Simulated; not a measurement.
# PuPd3, PBE +U: a self-consistent calculation at fixed positions

Program: an electronic-structure code (development build), plane waves with its own PAW datasets. The cell matches entry 1522321 of the Crystallography Open Database, at 1.026 times its volume per atom.

## Input

Lengths are in Å, energies in eV and positions fractional. Keys for the starting density, mixing and convergence are left out.

```yaml
crystal:
  lattice:
    - [4.11224286, 0.0, 0.0]
    - [0.0, 4.11224286, 0.0]
    - [0.0, 0.0, 4.11224286]
  atoms:
    - { symbol: Pu, position: [0.0, 0.0, 0.0], spin: 5.0 }
    - { symbol: Pd, position: [0.0, 0.5, 0.5], spin: 1.0 }
    - { symbol: Pd, position: [0.5, 0.0, 0.5], spin: 1.0 }
    - { symbol: Pd, position: [0.5, 0.5, 0.0], spin: 1.0 }
kpoints:
  mp_grid: { grid: [5, 5, 5], shift: [0.0, 0.0, 0.0] }
magnetization:
  spin_polarized: true
scf:
  occupations: { method: fermi_dirac, width: 0.0179 }
hamiltonian:
  pseudopotentials: { kind: paw }
  xc: pbe
  hubbard:
    projectors: all-electron-ortho-atomic
    sites: [{ species: Pu, l: f, u_eff: 7.34 }]
basis:
  ecutwfc: 420
```

## Result

- Free energy: -35991.4255 eV per cell, -8997.8564 eV per atom (its zero depends on the PAW datasets)
- Energy extrapolated to zero smearing: -35991.4236 eV per cell
- Valence electrons: 70
- k-points at the start of the run: 63 (the crystal's symmetry wasn't imposed)
- Spin: collinear
- Total spin moment of the cell: about 5.0 μB

Electrons near each atom are the smooth valence density's integral over a sphere (radii in Å: Pu 1.40, Pd 1.40). The spheres may overlap, only waves up to 11 Å⁻¹ are summed, and the values aren't ionic charges. The spin moments are the program's own, from other spheres that don't overlap.

| Atom | Electrons | Spin moment, μB |
|---|---|---|
| Pu 1 | 13.40 | 4.78 |
| Pd 2 | 17.40 | -0.04 |
| Pd 3 | 17.40 | -0.04 |
| Pd 4 | 17.40 | -0.04 |

Eigenvalues of the Hubbard occupation matrices (spin up; spin down):

- Pu 1 5f: 0.01 0.02 0.99 0.99 1.00 1.00 1.00; 0.01 0.01 0.01 0.01 0.01 0.01 0.01

Long-wave Fourier components of the smooth valence density, as the integral over the cell of the density times exp(-iG·r), in electrons:

| h k l | d, Å | Re | Im |
|---|---|---|---|
| 0 0 1 | 4.112 | -3.89 | 0.00 |
| 0 1 0 | 4.112 | -3.89 | 0.00 |
| 1 0 0 | 4.112 | -3.89 | 0.00 |
| 0 1 1 | 2.908 | -4.23 | 0.00 |
| 0 1 -1 | 2.908 | -4.21 | 0.00 |
| 1 0 1 | 2.908 | -4.23 | 0.00 |
| 1 0 -1 | 2.908 | -4.21 | 0.00 |
| 1 1 0 | 2.908 | -4.23 | 0.00 |
| 1 -1 0 | 2.908 | -4.21 | 0.00 |
| 1 1 1 | 2.374 | 32.9 | 0.00 |
| 1 1 -1 | 2.374 | 33.0 | 0.00 |
| 1 -1 1 | 2.374 | 33.0 | 0.00 |
| 1 -1 -1 | 2.374 | 33.0 | 0.00 |
| 0 0 2 | 2.056 | 26.9 | 0.00 |

This state isn't known to be the ground state. An open f shell has many self-consistent states, and a run often ends in a higher one.
